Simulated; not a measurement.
# V4GaSe8, PBE: a self-consistent calculation at fixed positions

Program: an electronic-structure code (development build), plane waves with its own PAW datasets. The cell is a known structure type with other elements put in, at an estimated volume. It was generated, and needn't be a real material.

## Input

Lengths are in Å, energies in eV and positions fractional. Keys for the starting density, mixing and convergence are left out.

```yaml
crystal:
  lattice:
    - [0.0, 5.071591, 5.071591]
    - [5.071591, 0.0, 5.071591]
    - [5.071591, 5.071591, 0.0]
  atoms:
    - { symbol: V, position: [0.606, 0.606, 0.606], spin: 2.0 }
    - { symbol: V, position: [0.182, 0.606, 0.606], spin: 2.0 }
    - { symbol: V, position: [0.606, 0.606, 0.182], spin: 2.0 }
    - { symbol: V, position: [0.606, 0.182, 0.606], spin: 2.0 }
    - { symbol: Ga, position: [0.0, 0.0, 0.0] }
    - { symbol: Se, position: [0.3707, 0.3707, 0.3707] }
    - { symbol: Se, position: [0.8879, 0.3707, 0.3707] }
    - { symbol: Se, position: [0.3707, 0.3707, 0.8879] }
    - { symbol: Se, position: [0.3707, 0.8879, 0.3707] }
    - { symbol: Se, position: [0.8642, 0.8642, 0.8642] }
    - { symbol: Se, position: [0.4074, 0.8642, 0.8642] }
    - { symbol: Se, position: [0.8642, 0.8642, 0.4074] }
    - { symbol: Se, position: [0.8642, 0.4074, 0.8642] }
kpoints:
  mp_grid: { grid: [3, 3, 3], shift: [0.0, 0.0, 0.0] }
magnetization:
  spin_polarized: true
scf:
  occupations: { method: tetrahedron }
hamiltonian:
  pseudopotentials: { kind: paw }
  xc: pbe
basis:
  ecutwfc: 420
```

## Result

- Free energy: -59194.7133 eV per cell, -4553.4395 eV per atom (its zero depends on the PAW datasets)
- Valence electrons: 193
- k-points at the start of the run: 4
- Spin: collinear
- Total spin moment of the cell: about 5.0 μB

Electrons near each atom are the smooth valence density's integral over a sphere (radii in Å: V 1.40, Ga 1.40, Se 1.40). The spheres may overlap, only waves up to 11 Å⁻¹ are summed, and the values aren't ionic charges. The spin moments are the program's own, from other spheres that don't overlap.

| Atom | Electrons | Spin moment, μB |
|---|---|---|
| V 1 | 12.35 | 1.14 |
| V 2 | 12.35 | 1.14 |
| V 3 | 12.35 | 1.14 |
| V 4 | 12.35 | 1.14 |
| Ga 5 | 12.31 | 0.00 |
| Se 6 | 15.19 | -0.06 |
| Se 7 | 15.19 | -0.06 |
| Se 8 | 15.19 | -0.06 |
| Se 9 | 15.19 | -0.06 |
| Se 10 | 15.13 | -0.04 |
| Se 11 | 15.13 | -0.04 |
| Se 12 | 15.13 | -0.04 |
| Se 13 | 15.13 | -0.04 |

Long-wave Fourier components of the smooth valence density, as its integral over the cell times exp(-iG·r), in electrons:

| h k l | d, Å | Re | Im |
|---|---|---|---|
| 0 0 1 | 5.856 | -12.9 | 13.2 |
| 0 1 0 | 5.856 | -12.9 | 13.2 |
| 1 0 0 | 5.856 | -12.9 | 13.2 |
| 1 1 1 | 5.856 | -12.9 | -13.2 |
| 0 1 1 | 5.072 | 11.0 | 0.00 |
| 1 0 1 | 5.072 | 11.0 | 0.00 |
| 1 1 0 | 5.072 | 11.0 | 0.00 |
| 0 1 -1 | 3.586 | 12.9 | 0.00 |
| 1 0 -1 | 3.586 | 12.9 | 0.00 |
| 1 1 2 | 3.586 | 12.9 | 0.00 |
| 1 2 1 | 3.586 | 12.9 | 0.00 |
| 1 -1 0 | 3.586 | 12.9 | 0.00 |
| 2 1 1 | 3.586 | 12.9 | 0.00 |
| 0 1 2 | 3.058 | 17.7 | 10.5 |

This state isn't known to be the ground state.
